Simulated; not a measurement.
# Y2Ir4, r2SCAN0: a self-consistent calculation at fixed positions

Program: an electronic-structure code (development build), plane waves with its own PAW datasets. The cell is strained, with displaced atoms. It was generated, and needn't be a real material.

## Input

Lengths are in Å, energies in eV and positions fractional. Keys for the starting density, mixing and convergence are left out.

```yaml
crystal:
  lattice:
    - [0.036699, 3.865279, 3.964693]
    - [3.746267, 0.115412, 3.88598]
    - [3.746623, 3.786923, 0.115055]
  atoms:
    - { symbol: "Y", position: [0.998751, 0.992179, 0.042643] }
    - { symbol: "Y", position: [0.280368, 0.209973, 0.255449] }
    - { symbol: Ir, position: [0.619076, 0.607087, 0.646193] }
    - { symbol: Ir, position: [0.112801, 0.591434, 0.657205] }
    - { symbol: Ir, position: [0.637966, 0.624242, 0.094234] }
    - { symbol: Ir, position: [0.647206, 0.133168, 0.623785] }
kpoints:
  mp_grid: { grid: [2, 3, 3], shift: [0, 0, 0] }
magnetization:
  spin_polarized: false
scf:
  occupations: { method: fermi_dirac }
hamiltonian:
  pseudopotentials: { kind: paw }
  xc: r2scan0
basis:
  ecutwfc: 500
```

## Result

The hybrid ran on the mesh above. Its free energy and density were then corrected to a 4×4×4 mesh, by adding the change that an r2SCAN run showed between the two meshes.

- Free energy: -55502.7003 eV per cell, -9250.4500 eV per atom (its zero depends on the PAW datasets)
- Valence electrons: 90
- k-points at the start of the run: 10
- Spin: not polarised

Electrons near each atom are the smooth valence density's integral over a sphere (radii in Å: Y 1.40, Ir 1.40). The spheres may overlap, only waves up to 11 Å⁻¹ are summed, and the values aren't ionic charges.

| Atom | Electrons |
|---|---|
| Y 1 | 8.91 |
| Y 2 | 8.89 |
| Ir 3 | 16.20 |
| Ir 4 | 16.22 |
| Ir 5 | 16.30 |
| Ir 6 | 16.23 |

Long-wave Fourier components of the smooth valence density, as its integral over the cell times exp(-iG·r), in electrons:

| h k l | d, Å | Re | Im |
|---|---|---|---|
| 1 1 1 | 4.473 | -11.3 | -12.6 |
| 1 0 0 | 4.415 | -10.1 | 13.7 |
| 0 0 1 | 4.300 | -6.81 | 13.8 |
| 0 1 0 | 4.298 | -12.5 | 7.98 |
| 1 1 0 | 3.864 | -0.25 | -0.59 |
| 1 0 1 | 3.765 | -2.62 | -0.25 |
| 0 1 1 | 3.728 | -1.97 | -3.09 |
| 2 1 1 | 2.767 | 8.76 | -6.33 |
| 1 2 1 | 2.695 | 8.56 | 5.13 |
| 1 0 -1 | 2.671 | 9.02 | 0.69 |
| 1 1 2 | 2.662 | 8.57 | -6.33 |
| 1 -1 0 | 2.636 | 8.26 | -1.52 |
| 0 1 -1 | 2.631 | 7.45 | 10.4 |
| 2 2 1 | 2.358 | 14.5 | -13.5 |

This state isn't known to be the ground state.
